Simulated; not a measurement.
# Gd6Nd8, r2SCAN: a self-consistent calculation at fixed positions

Program: an electronic-structure code (development build), plane waves with its own PAW datasets. The cell is a known structure type with other elements put in, at an estimated volume. It was generated, and needn't be a real material.

## Input

Lengths are in Å, energies in eV and positions fractional. Keys for the starting density, mixing and convergence are left out.

```yaml
crystal:
  lattice:
    - [-4.529298, 4.529298, 4.529298]
    - [4.529298, -4.529298, 4.529298]
    - [4.529298, 4.529298, -4.529298]
  atoms:
    - { symbol: Gd, position: [0.25, 0.625, 0.375] }
    - { symbol: Gd, position: [0.375, 0.25, 0.625] }
    - { symbol: Gd, position: [0.75, 0.875, 0.125] }
    - { symbol: Gd, position: [0.125, 0.75, 0.875] }
    - { symbol: Gd, position: [0.625, 0.375, 0.25] }
    - { symbol: Gd, position: [0.875, 0.125, 0.75] }
    - { symbol: Nd, position: [0.144, 0.144, 0.144] }
    - { symbol: Nd, position: [0.856, 0.5, 0.0] }
    - { symbol: Nd, position: [0.5, 0.0, 0.356] }
    - { symbol: Nd, position: [0.0, 0.856, 0.5] }
    - { symbol: Nd, position: [0.356, 0.5, 0.0] }
    - { symbol: Nd, position: [0.644, 0.644, 0.644] }
    - { symbol: Nd, position: [0.0, 0.356, 0.5] }
    - { symbol: Nd, position: [0.5, 0.0, 0.856] }
kpoints:
  mp_grid: { grid: [3, 3, 3], shift: [0.5, 0.5, 0.5] }
magnetization:
  spin_polarized: false
scf:
  occupations: { method: fermi_dirac }
hamiltonian:
  pseudopotentials: { kind: paw }
  xc: r2scan
basis:
  ecutwfc: 500
```

## Result

- Free energy: -114764.4579 eV per cell, -8197.4613 eV per atom (its zero depends on the PAW datasets)
- Energy extrapolated to zero smearing: -114763.1079 eV per cell
- Valence electrons: 220
- k-points at the start of the run: 14 (the crystal's symmetry wasn't imposed)
- Spin: not polarised

Electrons near each atom are the smooth valence density's integral over a sphere (radii in Å: Gd 1.40, Nd 1.40). The spheres may overlap, only waves up to 11 Å⁻¹ are summed, and the values aren't ionic charges.

| Atom | Electrons |
|---|---|
| Gd 1 | 16.14 |
| Gd 2 | 16.14 |
| Gd 3 | 16.14 |
| Gd 4 | 16.14 |
| Gd 5 | 16.14 |
| Gd 6 | 16.14 |
| Nd 7 | 11.77 |
| Nd 8 | 11.77 |
| Nd 9 | 11.77 |
| Nd 10 | 11.77 |
| Nd 11 | 11.77 |
| Nd 12 | 11.77 |
| Nd 13 | 11.77 |
| Nd 14 | 11.77 |

Long-wave Fourier components of the smooth valence density, as its integral over the cell times exp(-iG·r), in electrons:

| h k l | d, Å | Re | Im |
|---|---|---|---|
| 1 1 -1 | 4.529 | 0.03 | 0.00 |
| 1 -1 1 | 4.529 | 0.03 | 0.00 |
| 1 -1 -1 | 4.529 | 0.03 | 0.00 |
| 0 1 1 | 3.698 | 4.34 | 18.8 |
| 0 1 -2 | 3.698 | 4.34 | 18.8 |
| 1 0 1 | 3.698 | 4.34 | 18.8 |
| 1 0 -2 | 3.698 | -4.34 | -18.8 |
| 1 -2 0 | 3.698 | 4.34 | 18.8 |
| 1 -2 1 | 3.698 | -4.34 | -18.8 |
| 2 -1 0 | 3.698 | -4.34 | 18.8 |
| 2 -1 -1 | 3.698 | -4.34 | 18.8 |
| 0 2 -1 | 3.698 | -4.34 | 18.8 |
| 1 1 0 | 3.698 | 4.34 | 18.8 |
| 1 1 -2 | 3.698 | -4.34 | -18.8 |

This state isn't known to be the ground state.
